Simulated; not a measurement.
# Cr8Tl6, r2SCAN: a self-consistent calculation at fixed positions

Program: an electronic-structure code (development build), plane waves with its own PAW datasets. The cell is a known structure type with other elements put in, at an estimated volume. It was generated, and needn't be a real material.

## Input

Lengths are in Å, energies in eV and positions fractional. Keys for the starting density, mixing and convergence are left out.

```yaml
crystal:
  lattice:
    - [0.0, 3.812643, 0.0]
    - [7.087081, -1.906321, 0.0]
    - [2.114241, 0.0, -9.787007]
  atoms:
    - { symbol: Cr, position: [0.662, 0.324, 0.556] }
    - { symbol: Tl, position: [0.8225, 0.645, 0.653] }
    - { symbol: Cr, position: [0.437, 0.874, 0.7175] }
    - { symbol: Tl, position: [0.3675, 0.735, 0.982] }
    - { symbol: Cr, position: [0.0045, 0.009, 0.5005] }
    - { symbol: Cr, position: [0.5695, 0.139, 0.286] }
    - { symbol: Tl, position: [0.645, 0.29, 0.014] }
    - { symbol: Cr, position: [0.356, 0.712, 0.448] }
    - { symbol: Tl, position: [0.937, 0.874, 0.2755] }
    - { symbol: Tl, position: [0.19, 0.38, 0.353] }
    - { symbol: Tl, position: [0.066, 0.132, 0.7375] }
    - { symbol: Cr, position: [0.0, 0.0, 0.0] }
    - { symbol: Cr, position: [0.226, 0.452, 0.827] }
    - { symbol: Cr, position: [0.786, 0.572, 0.16] }
kpoints:
  mp_grid: { grid: [5, 3, 2], shift: [0.0, 0.5, 0.0] }
magnetization:
  spin_polarized: false
scf:
  occupations: { method: fermi_dirac, width: 0.1482 }
  lower_state_search: "off"
hamiltonian:
  pseudopotentials: { kind: paw }
  xc: r2scan
basis:
  ecutwfc: 500
```

## Result

- Free energy: -95792.1006 eV per cell, -6842.2929 eV per atom (its zero depends on the PAW datasets)
- Energy extrapolated to zero smearing: -95791.1714 eV per cell
- Valence electrons: 190
- k-points at the start of the run: 16
- Spin: not polarised

Electrons near each atom are the smooth valence density's integral over a sphere (radii in Å: Cr 1.40, Tl 1.40). The spheres may overlap, only waves up to 11 Å⁻¹ are summed, and the values aren't ionic charges.

| Atom | Electrons |
|---|---|
| Cr 1 | 13.06 |
| Tl 2 | 11.68 |
| Cr 3 | 13.27 |
| Tl 4 | 11.59 |
| Cr 5 | 13.23 |
| Cr 6 | 13.17 |
| Tl 7 | 11.52 |
| Cr 8 | 13.14 |
| Tl 9 | 11.69 |
| Tl 10 | 11.61 |
| Tl 11 | 11.68 |
| Cr 12 | 13.15 |
| Cr 13 | 13.15 |
| Cr 14 | 13.14 |

Long-wave Fourier components of the smooth valence density, as its integral over the cell times exp(-iG·r), in electrons:

| h k l | d, Å | Re | Im |
|---|---|---|---|
| 0 0 1 | 9.787 | -10.6 | 1.66 |
| 0 1 0 | 6.927 | 6.87 | 2.58 |
| 0 1 1 | 6.318 | -5.95 | -0.02 |
| 0 1 -1 | 5.163 | -2.10 | 0.94 |
| 0 0 2 | 4.894 | 2.87 | 1.29 |
| 0 1 2 | 4.466 | 8.86 | 2.51 |
| 1 0 0 | 3.676 | 5.03 | 0.63 |
| 1 -1 0 | 3.676 | 5.03 | -0.63 |
| 0 1 -2 | 3.650 | -4.66 | -1.47 |
| 1 0 1 | 3.506 | 16.9 | 0.55 |
| 1 -1 -1 | 3.506 | 16.9 | -0.55 |
| 0 2 1 | 3.506 | 1.24 | -0.52 |
| 0 2 0 | 3.464 | 0.75 | 2.91 |
| 1 0 -1 | 3.380 | -13.9 | 0.95 |

This state isn't known to be the ground state.
